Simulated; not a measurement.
# F12Pr4, revPBE: a self-consistent calculation at fixed positions

Program: an electronic-structure code (development build), plane waves with its own PAW datasets. The cell is a known structure type with other elements put in, at an estimated volume. It was generated, and needn't be a real material.

## Input

Lengths are in Å, energies in eV and positions fractional. Keys for the starting density, mixing and convergence are left out.

```yaml
crystal:
  lattice:
    - [6.629883, 0.0, 0.0]
    - [0.0, 7.073708, 0.0]
    - [0.0, 0.0, 4.462676]
  atoms:
    - { symbol: F, position: [0.522, 0.25, 0.584] }
    - { symbol: F, position: [0.978, 0.75, 0.084] }
    - { symbol: F, position: [0.022, 0.25, 0.916] }
    - { symbol: F, position: [0.478, 0.75, 0.416] }
    - { symbol: Pr, position: [0.368, 0.25, 0.061] }
    - { symbol: Pr, position: [0.132, 0.75, 0.561] }
    - { symbol: Pr, position: [0.868, 0.25, 0.439] }
    - { symbol: Pr, position: [0.632, 0.75, 0.939] }
    - { symbol: F, position: [0.165, 0.066, 0.384] }
    - { symbol: F, position: [0.335, 0.934, 0.884] }
    - { symbol: F, position: [0.665, 0.434, 0.116] }
    - { symbol: F, position: [0.835, 0.566, 0.616] }
    - { symbol: F, position: [0.835, 0.934, 0.616] }
    - { symbol: F, position: [0.665, 0.066, 0.116] }
    - { symbol: F, position: [0.335, 0.566, 0.884] }
    - { symbol: F, position: [0.165, 0.434, 0.384] }
kpoints:
  mp_grid: { grid: [3, 3, 4], shift: [0.0, 0.0, 0.5] }
magnetization:
  spin_polarized: false
scf:
  occupations: { method: fermi_dirac }
  lower_state_search: "off"
hamiltonian:
  pseudopotentials: { kind: paw }
  xc: revpbe
basis:
  ecutwfc: 420
```

## Result

- Free energy: -37511.6890 eV per cell, -2344.4806 eV per atom (its zero depends on the PAW datasets)
- Energy extrapolated to zero smearing: -37510.6946 eV per cell
- Valence electrons: 136
- k-points at the start of the run: 8
- Spin: not polarised

Electrons near each atom are the smooth valence density's integral over a sphere (radii in Å: F 0.96, Pr 1.40). The spheres may overlap, only waves up to 11 Å⁻¹ are summed, and the values aren't ionic charges.

| Atom | Electrons |
|---|---|
| F 1 | 6.74 |
| F 2 | 6.74 |
| F 3 | 6.74 |
| F 4 | 6.74 |
| Pr 5 | 10.40 |
| Pr 6 | 10.40 |
| Pr 7 | 10.40 |
| Pr 8 | 10.40 |
| F 9 | 6.76 |
| F 10 | 6.76 |
| F 11 | 6.76 |
| F 12 | 6.76 |
| F 13 | 6.76 |
| F 14 | 6.76 |
| F 15 | 6.76 |
| F 16 | 6.76 |

Long-wave Fourier components of the smooth valence density, as its integral over the cell times exp(-iG·r), in electrons:

| h k l | d, Å | Re | Im |
|---|---|---|---|
| 0 1 1 | 3.774 | -11.8 | 0.00 |
| 0 1 -1 | 3.774 | 11.8 | 0.00 |
| 1 0 1 | 3.702 | -15.6 | 0.00 |
| 1 0 -1 | 3.702 | -15.6 | 0.00 |
| 0 2 0 | 3.537 | -19.1 | 0.00 |
| 2 0 0 | 3.315 | -2.17 | 0.00 |
| 1 1 1 | 3.280 | -8.11 | 0.00 |
| 1 1 -1 | 3.280 | -8.11 | 0.00 |
| 1 -1 1 | 3.280 | 8.11 | 0.00 |
| 1 -1 -1 | 3.280 | 8.11 | 0.00 |
| 2 1 0 | 3.002 | 0.82 | 0.00 |
| 2 -1 0 | 3.002 | -0.82 | 0.00 |
| 2 0 1 | 2.661 | -14.2 | 0.00 |
| 2 0 -1 | 2.661 | 14.2 | 0.00 |

This state isn't known to be the ground state.
